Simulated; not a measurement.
# Na4O8As2, a composed functional: a self-consistent calculation at fixed positions

Program: an electronic-structure code (development build), plane waves with its own PAW datasets. The cell is a known structure type with other elements put in, at an estimated volume. It was generated, and needn't be a real material.

## Input

Lengths are in Å, energies in eV and positions fractional. Keys for the starting density, mixing and convergence are left out.

```yaml
crystal:
  lattice:
    - [3.010619, 4.75115, 0.0]
    - [3.010619, -4.75115, 0.0]
    - [0.0, 0.0, -7.339091]
  atoms:
    - { symbol: Na, position: [0.1882, 0.8118, 0.75] }
    - { symbol: Na, position: [0.8118, 0.1882, 0.25] }
    - { symbol: O, position: [0.72758, 0.81244, 0.75] }
    - { symbol: O, position: [0.27242, 0.18756, 0.25] }
    - { symbol: O, position: [0.81244, 0.72758, 0.25] }
    - { symbol: O, position: [0.18756, 0.27242, 0.75] }
    - { symbol: O, position: [0.24929, 0.75071, 0.43598] }
    - { symbol: O, position: [0.75071, 0.24929, 0.93598] }
    - { symbol: O, position: [0.75071, 0.24929, 0.56402] }
    - { symbol: O, position: [0.24929, 0.75071, 0.06402] }
    - { symbol: Na, position: [0.5, 0.5, 0.0] }
    - { symbol: Na, position: [0.5, 0.5, 0.5] }
    - { symbol: As, position: [0.85361, 0.14639, 0.75] }
    - { symbol: As, position: [0.14639, 0.85361, 0.25] }
kpoints:
  mp_grid: { grid: [4, 4, 3], shift: [0.5, 0.5, 0.0] }
magnetization:
  spin_polarized: false
scf:
  occupations: { method: fermi_dirac }
  lower_state_search: "off"
hamiltonian:
  pseudopotentials: { kind: paw }
  xc: { exchange: r2scan, correlation: pbe }
basis:
  ecutwfc: 500
```

## Result

- Free energy: -20231.0302 eV per cell, -1445.0736 eV per atom (its zero depends on the PAW datasets)
- Energy extrapolated to zero smearing: -20230.8068 eV per cell
- Valence electrons: 114
- k-points at the start of the run: 12
- Spin: not polarised

Electrons near each atom are the smooth valence density's integral over a sphere (radii in Å: Na 1.40, O 0.95, As 1.40). The spheres may overlap, only waves up to 11 Å⁻¹ are summed, and the values aren't ionic charges.

| Atom | Electrons |
|---|---|
| Na 1 | 8.22 |
| Na 2 | 8.22 |
| O 3 | 5.73 |
| O 4 | 5.73 |
| O 5 | 5.73 |
| O 6 | 5.73 |
| O 7 | 5.73 |
| O 8 | 5.73 |
| O 9 | 5.73 |
| O 10 | 5.73 |
| Na 11 | 8.27 |
| Na 12 | 8.27 |
| As 13 | 16.83 |
| As 14 | 16.83 |

Long-wave Fourier components of the smooth valence density, as its integral over the cell times exp(-iG·r), in electrons:

| h k l | d, Å | Re | Im |
|---|---|---|---|
| 0 1 0 | 5.086 | 8.05 | 0.00 |
| 1 0 0 | 5.086 | 8.05 | 0.00 |
| 1 -1 0 | 4.751 | -4.95 | 0.00 |
| 0 1 1 | 4.180 | 13.6 | 0.00 |
| 0 1 -1 | 4.180 | -13.6 | 0.00 |
| 1 0 1 | 4.180 | -13.6 | 0.00 |
| 1 0 -1 | 4.180 | 13.6 | 0.00 |
| 1 -1 1 | 3.988 | -22.2 | 0.00 |
| 1 -1 -1 | 3.988 | 22.2 | 0.00 |
| 0 0 2 | 3.670 | -27.8 | 0.00 |
| 1 1 0 | 3.011 | 46.8 | 0.00 |
| 0 1 2 | 2.976 | -32.3 | 0.00 |
| 0 1 -2 | 2.976 | -32.3 | 0.00 |
| 1 0 2 | 2.976 | -32.3 | 0.00 |

This state isn't known to be the ground state.
